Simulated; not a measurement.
# K6B2Sb4, r2SCAN: a self-consistent calculation at fixed positions

Program: an electronic-structure code (development build), plane waves with its own PAW datasets. The cell is a known structure type with other elements put in, at an estimated volume, with no exact symmetry. It was generated, and needn't be a real material.

## Input

Lengths are in Å, energies in eV and positions fractional. Keys for the starting density, mixing and convergence are left out.

```yaml
crystal:
  lattice:
    - [5.00688737, 4.71765132, -0.02972042]
    - [4.88833725, -4.59286416, -0.26095232]
    - [3.67288759, -0.17576056, -8.77300616]
  atoms:
    - { symbol: K, position: [0.163005, 0.247203, 0.523826] }
    - { symbol: K, position: [0.757023, 0.808894, 0.987891] }
    - { symbol: K, position: [0.831016, 0.747212, 0.474433] }
    - { symbol: K, position: [0.25811, 0.16903, 0.005523] }
    - { symbol: B, position: [0.724781, 0.245537, 0.769992] }
    - { symbol: B, position: [0.264377, 0.722554, 0.245624] }
    - { symbol: K, position: [0.358482, 0.622033, 0.773657] }
    - { symbol: K, position: [0.659545, 0.364326, 0.227418] }
    - { symbol: Sb, position: [0.623527, 0.158844, 0.641927] }
    - { symbol: Sb, position: [0.872741, 0.406774, 0.863497] }
    - { symbol: Sb, position: [0.381807, 0.833131, 0.346316] }
    - { symbol: Sb, position: [0.122668, 0.547672, 0.176094] }
kpoints:
  mp_grid: { grid: [3, 3, 2], shift: [0.5, 0.0, 0.0] }
magnetization:
  spin_polarized: false
scf:
  occupations: { method: gaussian, width: 0.0501 }
  lower_state_search: "off"
hamiltonian:
  pseudopotentials: { kind: paw }
  xc: r2scan
basis:
  ecutwfc: 500
```

## Result

- Free energy: -35565.1009 eV per cell, -2963.7584 eV per atom (its zero depends on the PAW datasets)
- Energy extrapolated to zero smearing: -35565.1009 eV per cell
- Valence electrons: 120
- k-points at the start of the run: 10
- Spin: not polarised

Electrons near each atom are the smooth valence density's integral over a sphere (radii in Å: K 1.40, B 1.15, Sb 1.40). The spheres may overlap, only waves up to 11 Å⁻¹ are summed, and the values aren't ionic charges.

| Atom | Electrons |
|---|---|
| K 1 | 7.84 |
| K 2 | 7.86 |
| K 3 | 7.83 |
| K 4 | 7.85 |
| B 5 | 3.10 |
| B 6 | 3.37 |
| K 7 | 7.83 |
| K 8 | 7.85 |
| Sb 9 | 13.57 |
| Sb 10 | 13.36 |
| Sb 11 | 13.65 |
| Sb 12 | 13.47 |

Long-wave Fourier components of the smooth valence density, as its integral over the cell times exp(-iG·r), in electrons:

| h k l | d, Å | Re | Im |
|---|---|---|---|
| 0 0 1 | 8.653 | 1.68 | -2.39 |
| 1 0 0 | 6.616 | -2.37 | 1.22 |
| 0 1 0 | 6.334 | -14.4 | -3.12 |
| 0 1 1 | 6.156 | 6.62 | 0.85 |
| 1 0 1 | 6.103 | -8.84 | -0.14 |
| 1 1 1 | 4.915 | -7.26 | -0.51 |
| 1 0 -1 | 4.685 | 31.3 | 2.82 |
| 1 -1 0 | 4.650 | -28.2 | 2.96 |
| 1 1 0 | 4.505 | -9.15 | -1.50 |
| 0 1 -1 | 4.464 | -34.4 | -5.02 |
| 0 0 2 | 4.327 | -6.18 | 2.81 |
| 0 1 2 | 4.281 | 1.87 | -3.40 |
| 1 -1 -1 | 4.186 | 2.98 | -3.33 |
| 1 0 2 | 4.168 | 10.5 | 5.36 |

This state isn't known to be the ground state.
